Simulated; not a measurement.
# SnSi2, PBE: a self-consistent calculation at fixed positions

Program: an electronic-structure code (development build), plane waves with its own PAW datasets. The cell is a known structure type with other elements put in, then strained and with its atoms displaced. It was generated, and needn't be a real material.

## Input

Lengths are in Å, energies in eV and positions fractional. Keys for the starting density, mixing and convergence are left out.

```yaml
crystal:
  lattice:
    - [3.935169, 0.001477, -0.004252]
    - [-1.966306, 3.418147, 0.004405]
    - [-0.004352, 0.002693, 4.01968]
  atoms:
    - { symbol: Sn, position: [0.937059, 0.967128, 0.99099] }
    - { symbol: Si, position: [0.346773, 0.679228, 0.528051] }
    - { symbol: Si, position: [0.627524, 0.330103, 0.532402] }
kpoints:
  mp_grid: { grid: [5, 5, 5], shift: [0.0, 0.5, 0.5] }
magnetization:
  spin_polarized: false
scf:
  occupations: { method: fermi_dirac }
  lower_state_search: "off"
hamiltonian:
  pseudopotentials: { kind: paw }
  xc: pbe
basis:
  ecutwfc: 420
```

## Result

- Free energy: -7293.9654 eV per cell, -2431.3218 eV per atom (its zero depends on the PAW datasets)
- Energy extrapolated to zero smearing: -7293.9383 eV per cell
- Valence electrons: 22
- k-points at the start of the run: 63
- Spin: not polarised

Electrons near each atom are the smooth valence density's integral over a sphere (radii in Å: Sn 1.40, Si 1.40). The spheres may overlap, only waves up to 11 Å⁻¹ are summed, and the values aren't ionic charges.

| Atom | Electrons |
|---|---|
| Sn 1 | 12.25 |
| Si 2 | 3.75 |
| Si 3 | 3.73 |

Long-wave Fourier components of the smooth valence density, as its integral over the cell times exp(-iG·r), in electrons:

| h k l | d, Å | Re | Im |
|---|---|---|---|
| 0 0 1 | 4.020 | 6.11 | 1.31 |
| 0 1 0 | 3.419 | 7.48 | 1.89 |
| 1 0 0 | 3.412 | 6.39 | 3.31 |
| 1 -1 0 | 3.410 | 7.70 | 1.56 |
| 0 1 1 | 2.606 | 7.47 | 1.71 |
| 1 -1 -1 | 2.603 | 7.51 | 1.07 |
| 1 0 -1 | 2.603 | 7.56 | 2.60 |
| 0 1 -1 | 2.603 | 7.61 | 1.15 |
| 1 0 1 | 2.600 | 7.23 | 2.99 |
| 1 -1 1 | 2.597 | 7.38 | 1.68 |
| 0 0 2 | 2.010 | 5.39 | 0.51 |
| 1 1 0 | 1.973 | 4.12 | 2.87 |
| 1 -2 0 | 1.972 | 4.99 | -0.10 |
| 2 -1 0 | 1.968 | 4.14 | 2.77 |

This state isn't known to be the ground state.
